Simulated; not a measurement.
# Rh6Ta2, a composed functional +U: a self-consistent calculation at fixed positions

Program: an electronic-structure code (development build), plane waves with its own PAW datasets. The cell is a known structure type with other elements put in, at an estimated volume. It was generated, and needn't be a real material.

## Input

Lengths are in Å, energies in eV and positions fractional. Keys for the starting density, mixing and convergence are left out.

```yaml
crystal:
  lattice:
    - [5.355324, 0.0, 0.0]
    - [0.0, 4.409584, 0.0]
    - [0.0, 0.0, 4.713226]
  atoms:
    - { symbol: Rh, position: [0.0, 0.5, 0.345] }
    - { symbol: Rh, position: [0.5, 0.0, 0.655] }
    - { symbol: Rh, position: [0.25, 0.0, 0.155] }
    - { symbol: Rh, position: [0.75, 0.0, 0.155] }
    - { symbol: Rh, position: [0.75, 0.5, 0.845] }
    - { symbol: Rh, position: [0.25, 0.5, 0.845] }
    - { symbol: Ta, position: [0.0, 0.0, 0.655] }
    - { symbol: Ta, position: [0.5, 0.5, 0.345] }
kpoints:
  mp_grid: { grid: [4, 4, 4], shift: [0.0, 0.5, 0.0] }
magnetization:
  spin_polarized: false
scf:
  occupations: { method: fermi_dirac, width: 0.1138 }
  lower_state_search: "off"
hamiltonian:
  pseudopotentials: { kind: paw }
  xc: { exchange: r2scan, correlation: pbe }
  hubbard:
    projectors: all-electron-ortho-atomic
    sites: [{ species: Rh, l: d, u: 2.52, j: 0.49 }]
basis:
  ecutwfc: 500
```

## Result

- Free energy: -58368.4584 eV per cell, -7296.0573 eV per atom (its zero depends on the PAW datasets)
- Energy extrapolated to zero smearing: -58368.3134 eV per cell
- Valence electrons: 128
- k-points at the start of the run: 18
- Spin: not polarised

Electrons near each atom are the smooth valence density's integral over a sphere (radii in Å: Rh 1.40, Ta 1.40). The spheres may overlap, only waves up to 11 Å⁻¹ are summed, and the values aren't ionic charges.

| Atom | Electrons |
|---|---|
| Rh 1 | 16.70 |
| Rh 2 | 16.70 |
| Rh 3 | 16.69 |
| Rh 4 | 16.69 |
| Rh 5 | 16.69 |
| Rh 6 | 16.69 |
| Ta 7 | 11.38 |
| Ta 8 | 11.38 |

Eigenvalues of the Hubbard occupation matrices (for one spin):

- Rh 1 4d: 0.79 0.80 0.81 0.88 0.89
- Rh 2 4d: 0.79 0.80 0.81 0.88 0.89
- Rh 3 4d: 0.77 0.80 0.84 0.86 0.89
- Rh 4 4d: 0.77 0.80 0.84 0.86 0.89
- Rh 5 4d: 0.77 0.80 0.84 0.86 0.89
- Rh 6 4d: 0.77 0.80 0.84 0.86 0.89

Long-wave Fourier components of the smooth valence density, as the integral over the cell of the density times exp(-iG·r), in electrons:

| h k l | d, Å | Re | Im |
|---|---|---|---|
| 0 0 1 | 4.713 | 4.97 | 0.00 |
| 1 0 1 | 3.538 | 0.00 | -7.20 |
| 1 0 -1 | 3.538 | 0.00 | 7.20 |
| 1 1 0 | 3.404 | -8.70 | 0.00 |
| 1 -1 0 | 3.404 | -8.70 | 0.00 |
| 0 1 1 | 3.220 | 0.00 | -7.20 |
| 0 1 -1 | 3.220 | 0.00 | 7.20 |
| 1 1 1 | 2.760 | 4.68 | 0.00 |
| 1 1 -1 | 2.760 | 4.68 | 0.00 |
| 1 -1 1 | 2.760 | 4.68 | 0.00 |
| 1 -1 -1 | 2.760 | 4.68 | 0.00 |
| 2 0 0 | 2.678 | -8.04 | 0.00 |
| 0 0 2 | 2.357 | -21.9 | 0.00 |
| 2 0 1 | 2.328 | -33.0 | 0.00 |

This state isn't known to be the ground state.
